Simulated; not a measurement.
# CaSb, a composed functional: a self-consistent calculation at fixed positions

Program: an electronic-structure code (development build), plane waves with its own PAW datasets. The cell is a known structure type with other elements put in, then strained and with its atoms displaced. It was generated, and needn't be a real material.

## Input

Lengths are in Å, energies in eV and positions fractional. Keys for the starting density, mixing and convergence are left out.

```yaml
crystal:
  lattice:
    - [3.509823, 0.000634, 0.001184]
    - [0.000634, 3.509193, 0.002321]
    - [0.001184, 0.002321, 3.506891]
  atoms:
    - { symbol: Ca, position: [0.066605, 0.006795, 0.003746] }
    - { symbol: Sb, position: [0.510173, 0.534842, 0.479717] }
kpoints:
  mp_grid: { grid: [5, 5, 5], shift: [0.5, 0.5, 0.5] }
magnetization:
  spin_polarized: false
scf:
  occupations: { method: fermi_dirac }
  lower_state_search: "off"
hamiltonian:
  pseudopotentials: { kind: paw }
  xc: { exchange: { b88: 0.37, slater: 0.63 }, correlation: lyp }
basis:
  ecutwfc: 420
```

## Result

- Free energy: -8137.2082 eV per cell, -4068.6041 eV per atom (its zero depends on the PAW datasets)
- Energy extrapolated to zero smearing: -8137.1790 eV per cell
- Valence electrons: 25
- k-points at the start of the run: 63
- Spin: not polarised

Electrons near each atom are the smooth valence density's integral over a sphere (radii in Å: Ca 1.40, Sb 1.40). The spheres may overlap, only waves up to 11 Å⁻¹ are summed, and the values aren't ionic charges.

| Atom | Electrons |
|---|---|
| Ca 1 | 8.77 |
| Sb 2 | 13.37 |

Long-wave Fourier components of the smooth valence density, as its integral over the cell times exp(-iG·r), in electrons:

| h k l | d, Å | Re | Im |
|---|---|---|---|
| 1 0 0 | 3.510 | -4.25 | -1.97 |
| 0 1 0 | 3.509 | -3.47 | 1.93 |
| 0 0 1 | 3.507 | -3.63 | -1.44 |
| 0 1 1 | 2.482 | 12.1 | -0.99 |
| 1 1 0 | 2.482 | 11.4 | -4.17 |
| 1 0 1 | 2.482 | 11.7 | -1.53 |
| 1 -1 0 | 2.481 | 11.7 | -0.57 |
| 1 0 -1 | 2.480 | 11.6 | -3.22 |
| 0 1 -1 | 2.479 | 11.7 | -2.62 |
| 1 1 1 | 2.027 | -2.53 | -0.81 |
| 1 -1 -1 | 2.026 | -2.39 | -1.43 |
| 1 -1 1 | 2.025 | -2.21 | -3.06 |
| 1 1 -1 | 2.025 | -2.03 | 0.78 |
| 2 0 0 | 1.755 | 6.75 | -2.72 |

This state isn't known to be the ground state.
